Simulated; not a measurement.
# NiMnF6, a composed functional: a self-consistent calculation at fixed positions

Program: an electronic-structure code (development build), plane waves with its own PAW datasets. The cell is a known structure type with other elements put in, at an estimated volume. It was generated, and needn't be a real material.

## Input

Lengths are in Å, energies in eV and positions fractional. Keys for the starting density, mixing and convergence are left out.

```yaml
crystal:
  lattice:
    - [0.0, 3.91587893, 3.91587893]
    - [3.91587893, 0.0, 3.91587893]
    - [3.91587893, 3.91587893, 0.0]
  atoms:
    - { symbol: Ni, position: [0.0, 0.0, 0.0] }
    - { symbol: Mn, position: [0.5, 0.5, 0.5] }
    - { symbol: F, position: [0.748, 0.252, 0.252] }
    - { symbol: F, position: [0.252, 0.748, 0.252] }
    - { symbol: F, position: [0.252, 0.748, 0.748] }
    - { symbol: F, position: [0.748, 0.252, 0.748] }
    - { symbol: F, position: [0.252, 0.252, 0.748] }
    - { symbol: F, position: [0.748, 0.748, 0.252] }
kpoints:
  mp_grid: { grid: [2, 2, 2], shift: [0, 0, 0] }
magnetization:
  spin_polarized: false
scf:
  occupations: { method: fermi_dirac }
hamiltonian:
  pseudopotentials: { kind: paw }
  xc: { preset: r2scan0, exx: 0.071 }
basis:
  ecutwfc: 500
```

## Result

The hybrid ran on the mesh above. Its free energy and density were then corrected to a 4×4×4 mesh, by adding the change that an r2SCAN run showed between the two meshes.

- Free energy: -14601.7399 eV per cell, -1825.2175 eV per atom (its zero depends on the PAW datasets)
- Valence electrons: 75
- k-points at the start of the run: 3
- Spin: not polarised

Electrons near each atom are the smooth valence density's integral over a sphere (radii in Å: Ni 1.38, Mn 1.40, F 0.96). The spheres may overlap, only waves up to 11 Å⁻¹ are summed, and the values aren't ionic charges.

| Atom | Electrons |
|---|---|
| Ni 1 | 17.61 |
| Mn 2 | 14.85 |
| F 3 | 6.70 |
| F 4 | 6.70 |
| F 5 | 6.70 |
| F 6 | 6.70 |
| F 7 | 6.70 |
| F 8 | 6.70 |

Long-wave Fourier components of the smooth valence density, as the integral over the cell of the density times exp(-iG·r), in electrons:

| h k l | d, Å | Re | Im |
|---|---|---|---|
| 0 0 1 | 4.522 | 2.72 | 0.00 |
| 0 1 0 | 4.522 | 2.72 | 0.00 |
| 1 0 0 | 4.522 | 2.72 | 0.00 |
| 1 1 1 | 4.522 | 2.72 | 0.00 |
| 0 1 1 | 3.916 | 38.2 | 0.00 |
| 1 0 1 | 3.916 | 38.2 | 0.00 |
| 1 1 0 | 3.916 | 38.2 | 0.00 |
| 0 1 -1 | 2.769 | 12.0 | 0.00 |
| 1 0 -1 | 2.769 | 12.0 | 0.00 |
| 1 1 2 | 2.769 | 12.0 | 0.00 |
| 1 2 1 | 2.769 | 12.0 | 0.00 |
| 1 -1 0 | 2.769 | 12.0 | 0.00 |
| 2 1 1 | 2.769 | 12.0 | 0.00 |
| 1 1 -1 | 2.361 | 3.27 | 0.00 |

This state isn't known to be the ground state. Spin polarisation was switched off, and a magnetic state may lie much lower.
